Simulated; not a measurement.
# Al4Li4O8, PBE: a self-consistent calculation at fixed positions

Program: an electronic-structure code (development build), plane waves with its own PAW datasets. The cell is strained, with displaced atoms. It was generated, and needn't be a real material.

## Input

Lengths are in Å, energies in eV and positions fractional. Keys for the starting density, mixing and convergence are left out.

```yaml
crystal:
  lattice:
    - [5.151517, -0.006033, 0.001116]
    - [-0.006033, 5.16766, 0.005817]
    - [0.001359, 0.007082, 6.257971]
  atoms:
    - { symbol: Al, position: [0.188658, 0.193076, 0.992954] }
    - { symbol: Al, position: [0.332197, 0.697217, 0.247891] }
    - { symbol: Al, position: [0.810508, 0.821432, 0.501007] }
    - { symbol: Al, position: [0.687711, 0.320298, 0.753756] }
    - { symbol: Li, position: [0.804713, 0.826261, 0.009574] }
    - { symbol: Li, position: [0.694313, 0.313343, 0.261425] }
    - { symbol: Li, position: [0.179198, 0.182687, 0.50645] }
    - { symbol: Li, position: [0.309871, 0.668453, 0.742089] }
    - { symbol: O, position: [0.186243, 0.832618, 0.02879] }
    - { symbol: O, position: [0.651543, 0.710507, 0.263055] }
    - { symbol: O, position: [0.782913, 0.158387, 0.526256] }
    - { symbol: O, position: [0.350072, 0.321244, 0.782624] }
    - { symbol: O, position: [0.702306, 0.660108, 0.724052] }
    - { symbol: O, position: [0.166763, 0.796152, 0.461805] }
    - { symbol: O, position: [0.294862, 0.330818, 0.217025] }
    - { symbol: O, position: [0.831511, 0.210665, 0.98329] }
kpoints:
  mp_grid: { grid: [4, 4, 3], shift: [0.5, 0.5, 0.5] }
magnetization:
  spin_polarized: false
scf:
  occupations: { method: fermi_dirac }
  lower_state_search: "off"
hamiltonian:
  pseudopotentials: { kind: paw }
  xc: pbe
basis:
  ecutwfc: 420
```

## Result

- Free energy: -7530.7547 eV per cell, -470.6722 eV per atom (its zero depends on the PAW datasets)
- Energy extrapolated to zero smearing: -7530.7547 eV per cell
- Valence electrons: 72
- k-points at the start of the run: 24
- Spin: not polarised

Electrons near each atom are the smooth valence density's integral over a sphere (radii in Å: Al 1.40, Li 1.40, O 0.95). The spheres may overlap, only waves up to 11 Å⁻¹ are summed, and the values aren't ionic charges.

| Atom | Electrons |
|---|---|
| Al 1 | 4.56 |
| Al 2 | 5.03 |
| Al 3 | 4.29 |
| Al 4 | 4.79 |
| Li 5 | 3.70 |
| Li 6 | 3.56 |
| Li 7 | 3.30 |
| Li 8 | 3.70 |
| O 9 | 5.83 |
| O 10 | 5.91 |
| O 11 | 5.88 |
| O 12 | 5.91 |
| O 13 | 5.87 |
| O 14 | 5.86 |
| O 15 | 5.85 |
| O 16 | 5.85 |

Long-wave Fourier components of the smooth valence density, as the integral over the cell of the density times exp(-iG·r), in electrons:

| h k l | d, Å | Re | Im |
|---|---|---|---|
| 0 0 1 | 6.258 | 0.90 | -0.92 |
| 0 1 0 | 5.168 | -0.71 | 0.16 |
| 1 0 0 | 5.152 | -0.95 | 0.50 |
| 0 1 1 | 3.989 | 1.62 | -3.94 |
| 0 1 -1 | 3.980 | -3.12 | -0.37 |
| 1 0 1 | 3.978 | -1.94 | -2.46 |
| 1 0 -1 | 3.976 | 2.82 | -1.31 |
| 1 -1 0 | 3.653 | 7.65 | 0.67 |
| 1 1 0 | 3.644 | 8.99 | 1.44 |
| 1 -1 -1 | 3.156 | 0.73 | -0.82 |
| 1 -1 1 | 3.153 | 1.60 | 0.59 |
| 1 1 1 | 3.152 | -1.50 | 0.41 |
| 1 1 -1 | 3.147 | 0.76 | -0.35 |
| 0 0 2 | 3.129 | -0.12 | -1.07 |

This state isn't known to be the ground state.
